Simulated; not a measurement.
# Zr3Rh3, a composed functional: a self-consistent calculation at fixed positions

Program: an electronic-structure code (development build), plane waves with its own PAW datasets. The cell is a slab in vacuum. It was generated, and needn't be a real material.

## Input

Lengths are in Å, energies in eV and positions fractional. Keys for the starting density, mixing and convergence are left out.

```yaml
crystal:
  lattice:
    - [3.230765, 0.0, 0.0]
    - [-0.025324, 3.15876, 0.0]
    - [0.0, 0.0, 25.1162925]
  atoms:
    - { symbol: Zr, position: [0.459022, 0.574484, 0.33842575] }
    - { symbol: Zr, position: [0.512007, 0.557266, 0.45971879] }
    - { symbol: Zr, position: [0.425743, 0.569558, 0.58252767] }
    - { symbol: Rh, position: [0.006509, 0.013462, 0.40976109] }
    - { symbol: Rh, position: [0.893699, 0.992702, 0.52551648] }
    - { symbol: Rh, position: [0.003545, 0.068371, 0.66157426] }
kpoints:
  mp_grid: { grid: [6, 6, 1], shift: [0.0, 0.0, 0.0] }
magnetization:
  spin_polarized: false
scf:
  occupations: { method: fermi_dirac, width: 0.0971 }
  lower_state_search: "off"
hamiltonian:
  pseudopotentials: { kind: paw }
  xc: { exchange: r2scan, correlation: pbesol }
efield:
  axis: 3
  dipole_correction: true
basis:
  ecutwfc: 500
```

## Result

- Free energy: -31874.6557 eV per cell, -5312.4426 eV per atom (its zero depends on the PAW datasets)
- Energy extrapolated to zero smearing: -31874.5594 eV per cell
- Valence electrons: 87
- k-points at the start of the run: 20
- Spin: not polarised

Electrons near each atom are the smooth valence density's integral over a sphere (radii in Å: Zr 1.40, Rh 1.40). The spheres may overlap, only waves up to 11 Å⁻¹ are summed, and the values aren't ionic charges.

| Atom | Electrons |
|---|---|
| Zr 1 | 9.99 |
| Zr 2 | 10.57 |
| Zr 3 | 10.19 |
| Rh 4 | 16.75 |
| Rh 5 | 16.77 |
| Rh 6 | 15.95 |

Long-wave Fourier components of the smooth valence density, as its integral over the cell times exp(-iG·r), in electrons:

| h k l | d, Å | Re | Im |
|---|---|---|---|
| 0 0 1 | 25.116 | -67.8 | 0.81 |
| 0 0 2 | 12.558 | 26.1 | 0.88 |
| 0 0 3 | 8.372 | 6.55 | -4.61 |
| 0 0 4 | 6.279 | -12.5 | 6.53 |
| 0 0 5 | 5.023 | 0.52 | -2.93 |
| 0 0 6 | 4.186 | 8.17 | -5.52 |
| 0 0 7 | 3.588 | -2.80 | 13.5 |
| 1 0 0 | 3.231 | 13.5 | 2.39 |
| 1 0 1 | 3.204 | -11.0 | 5.16 |
| 1 0 -1 | 3.204 | -9.09 | -12.3 |
| 0 1 0 | 3.159 | 15.6 | 2.61 |
| 0 0 8 | 3.139 | -9.26 | -15.6 |
| 0 1 1 | 3.134 | -7.47 | 4.35 |
| 0 1 -1 | 3.134 | -17.2 | -10.8 |

This state isn't known to be the ground state.
